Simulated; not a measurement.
# TmAu2Si2, PBE: a self-consistent calculation at fixed positions

Program: an electronic-structure code (development build), plane waves with its own PAW datasets. The cell is a known structure type with other elements put in, then strained and with its atoms displaced. It was generated, and needn't be a real material.

## Input

Lengths are in Å, energies in eV and positions fractional. Keys for the starting density, mixing and convergence are left out.

```yaml
crystal:
  lattice:
    - [0.036383, 4.356709, -0.045035]
    - [4.362622, 0.036383, 0.063578]
    - [2.125769, 2.248774, -4.981592]
  atoms:
    - { symbol: Tm, position: [0.977263, 0.9194, 0.004838] }
    - { symbol: Au, position: [0.766827, 0.267368, 0.509863] }
    - { symbol: Au, position: [0.24874, 0.763354, 0.421674] }
    - { symbol: Si, position: [0.363896, 0.344613, 0.3448] }
    - { symbol: Si, position: [0.557324, 0.65493, 0.698763] }
kpoints:
  mp_grid: { grid: [5, 5, 4], shift: [0.0, 0.5, 0.0] }
magnetization:
  spin_polarized: false
scf:
  occupations: { method: fermi_dirac }
  lower_state_search: "off"
hamiltonian:
  pseudopotentials: { kind: paw }
  xc: pbe
basis:
  ecutwfc: 420
```

## Result

- Free energy: -40481.1183 eV per cell, -8096.2237 eV per atom (its zero depends on the PAW datasets)
- Energy extrapolated to zero smearing: -40480.9170 eV per cell
- Valence electrons: 69
- k-points at the start of the run: 51
- Spin: not polarised

Electrons near each atom are the smooth valence density's integral over a sphere (radii in Å: Tm 1.40, Au 1.40, Si 1.40). The spheres may overlap, only waves up to 11 Å⁻¹ are summed, and the values aren't ionic charges.

| Atom | Electrons |
|---|---|
| Tm 1 | 20.84 |
| Au 2 | 18.34 |
| Au 3 | 18.42 |
| Si 4 | 4.51 |
| Si 5 | 3.56 |

Long-wave Fourier components of the smooth valence density, as its integral over the cell times exp(-iG·r), in electrons:

| h k l | d, Å | Re | Im |
|---|---|---|---|
| 0 0 1 | 4.988 | -12.2 | -6.77 |
| 0 1 0 | 4.040 | 13.3 | 8.90 |
| 1 0 1 | 4.023 | 8.19 | 0.41 |
| 1 0 0 | 3.961 | 16.3 | 1.69 |
| 0 1 1 | 3.953 | 22.2 | 9.53 |
| 1 1 1 | 3.108 | -7.42 | 8.01 |
| 1 -1 0 | 3.056 | -6.84 | -6.26 |
| 0 1 -1 | 2.683 | 8.89 | 9.44 |
| 1 0 2 | 2.671 | 27.0 | 5.54 |
| 1 -1 1 | 2.648 | 31.4 | -0.69 |
| 1 1 0 | 2.645 | 32.0 | 5.87 |
| 1 1 2 | 2.631 | 27.0 | 12.8 |
| 1 0 -1 | 2.617 | 19.6 | 1.75 |
| 0 1 2 | 2.607 | 3.90 | 2.22 |

This state isn't known to be the ground state.
